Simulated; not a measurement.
# Bi2Cl8S2, RPBE: a self-consistent calculation at fixed positions

Program: an electronic-structure code (development build), plane waves with its own PAW datasets. The cell is a known structure type with other elements put in, at an estimated volume. It was generated, and needn't be a real material.

## Input

Lengths are in Å, energies in eV and positions fractional. Keys for the starting density, mixing and convergence are left out.

```yaml
crystal:
  lattice:
    - [8.569879, 0.0, 0.0]
    - [-2.284797, 5.87839, 0.0]
    - [-1.770263, -0.146324, 6.943497]
  atoms:
    - { symbol: Bi, position: [0.7827, 0.1353, 0.2467] }
    - { symbol: Bi, position: [0.2173, 0.8647, 0.7533] }
    - { symbol: Cl, position: [0.5299, 0.0807, 0.2646] }
    - { symbol: Cl, position: [0.4701, 0.9193, 0.7354] }
    - { symbol: Cl, position: [0.0823, 0.1162, 0.3475] }
    - { symbol: Cl, position: [0.9177, 0.8838, 0.6525] }
    - { symbol: S, position: [0.7067, 0.3079, 0.9685] }
    - { symbol: S, position: [0.2933, 0.6921, 0.0315] }
    - { symbol: Cl, position: [0.7135, 0.4502, 0.4478] }
    - { symbol: Cl, position: [0.2865, 0.5498, 0.5522] }
    - { symbol: Cl, position: [0.8963, 0.7507, 0.1564] }
    - { symbol: Cl, position: [0.1037, 0.2493, 0.8436] }
kpoints:
  mp_grid: { grid: [3, 3, 3], shift: [0.5, 0.0, 0.0] }
magnetization:
  spin_polarized: false
scf:
  occupations: { method: gaussian, width: 0.0424 }
  lower_state_search: "off"
hamiltonian:
  pseudopotentials: { kind: paw }
  xc: rpbe
basis:
  ecutwfc: 420
```

## Result

- Free energy: -35294.3665 eV per cell, -2941.1972 eV per atom (its zero depends on the PAW datasets)
- Energy extrapolated to zero smearing: -35294.3598 eV per cell
- Valence electrons: 98
- k-points at the start of the run: 14
- Spin: not polarised

Electrons near each atom are the smooth valence density's integral over a sphere (radii in Å: Bi 1.40, Cl 1.28, S 1.32). The spheres may overlap, only waves up to 11 Å⁻¹ are summed, and the values aren't ionic charges.

| Atom | Electrons |
|---|---|
| Bi 1 | 13.18 |
| Bi 2 | 13.18 |
| Cl 3 | 6.46 |
| Cl 4 | 6.46 |
| Cl 5 | 6.15 |
| Cl 6 | 6.15 |
| S 7 | 5.25 |
| S 8 | 5.25 |
| Cl 9 | 6.09 |
| Cl 10 | 6.09 |
| Cl 11 | 6.03 |
| Cl 12 | 6.03 |

Long-wave Fourier components of the smooth valence density, as its integral over the cell times exp(-iG·r), in electrons:

| h k l | d, Å | Re | Im |
|---|---|---|---|
| 1 0 0 | 7.758 | 8.34 | 0.00 |
| 0 0 1 | 6.944 | -2.37 | 0.00 |
| 1 0 -1 | 5.922 | -28.4 | 0.00 |
| 0 1 0 | 5.877 | 20.2 | 0.00 |
| 1 -1 0 | 5.782 | -15.7 | 0.00 |
| 1 -1 -1 | 4.831 | -14.5 | 0.00 |
| 1 0 1 | 4.652 | 26.5 | 0.00 |
| 0 1 -1 | 4.533 | 19.1 | 0.00 |
| 0 1 1 | 4.440 | -16.0 | 0.00 |
| 1 -1 1 | 4.136 | -0.64 | 0.00 |
| 1 1 0 | 4.042 | 20.2 | 0.00 |
| 2 -1 0 | 3.949 | 24.5 | 0.00 |
| 2 0 0 | 3.879 | -16.8 | 0.00 |
| 2 -1 -1 | 3.829 | 5.52 | 0.00 |

This state isn't known to be the ground state.
